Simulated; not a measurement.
# Al2HgSe4, r2SCAN: a self-consistent calculation at fixed positions

Program: an electronic-structure code (development build), plane waves with its own PAW datasets. The cell matches entry 1537368 of the Crystallography Open Database, at 0.980 times its volume per atom.

## Input

Lengths are in Å, energies in eV and positions fractional. Keys for the starting density, mixing and convergence are left out.

```yaml
crystal:
  lattice:
    - [0.0, 5.668918, 0.0]
    - [5.668918, 0.0, 0.0]
    - [2.834459, 2.834459, -5.333232]
  atoms:
    - { symbol: Al, position: [0.75, 0.25, 0.5] }
    - { symbol: Hg, position: [0.0, 0.0, 0.0] }
    - { symbol: Se, position: [0.403, 0.413, 0.724] }
    - { symbol: Se, position: [0.587, 0.127, 0.276] }
    - { symbol: Se, position: [0.873, 0.863, 0.724] }
    - { symbol: Se, position: [0.137, 0.597, 0.276] }
    - { symbol: Al, position: [0.5, 0.5, 0.0] }
kpoints:
  mp_grid: { grid: [4, 4, 4], shift: [0.0, 0.0, 0.0] }
magnetization:
  spin_polarized: false
scf:
  occupations: { method: fermi_dirac }
  lower_state_search: "off"
hamiltonian:
  pseudopotentials: { kind: paw }
  xc: r2scan
basis:
  ecutwfc: 500
```

## Result

- Free energy: -36826.8341 eV per cell, -5260.9763 eV per atom (its zero depends on the PAW datasets)
- Energy extrapolated to zero smearing: -36826.8341 eV per cell
- Valence electrons: 90
- k-points at the start of the run: 14
- Spin: not polarised

Electrons near each atom are the smooth valence density's integral over a sphere (radii in Å: Al 1.40, Hg 1.40, Se 1.40). The spheres may overlap, only waves up to 11 Å⁻¹ are summed, and the values aren't ionic charges.

| Atom | Electrons |
|---|---|
| Al 1 | 2.30 |
| Hg 2 | 18.66 |
| Se 3 | 15.21 |
| Se 4 | 15.21 |
| Se 5 | 15.21 |
| Se 6 | 15.21 |
| Al 7 | 2.38 |

Long-wave Fourier components of the smooth valence density, as its integral over the cell times exp(-iG·r), in electrons:

| h k l | d, Å | Re | Im |
|---|---|---|---|
| 0 0 1 | 5.333 | 7.81 | 0.00 |
| 0 1 0 | 5.006 | 10.6 | -0.20 |
| 0 1 1 | 5.006 | 10.6 | 0.20 |
| 1 0 0 | 5.006 | 10.6 | 0.20 |
| 1 0 1 | 5.006 | 10.6 | -0.20 |
| 1 1 1 | 4.008 | 15.7 | 0.00 |
| 1 -1 0 | 4.008 | 15.7 | 0.00 |
| 1 1 0 | 3.204 | 14.2 | 44.2 |
| 1 1 2 | 3.204 | 14.2 | -44.2 |
| 1 -1 1 | 3.204 | 14.2 | 44.2 |
| 1 -1 -1 | 3.204 | 14.2 | -44.2 |
| 0 1 2 | 3.012 | 16.8 | -1.02 |
| 0 1 -1 | 3.012 | 16.8 | 1.02 |
| 1 0 2 | 3.012 | 16.8 | 1.02 |

This state isn't known to be the ground state.
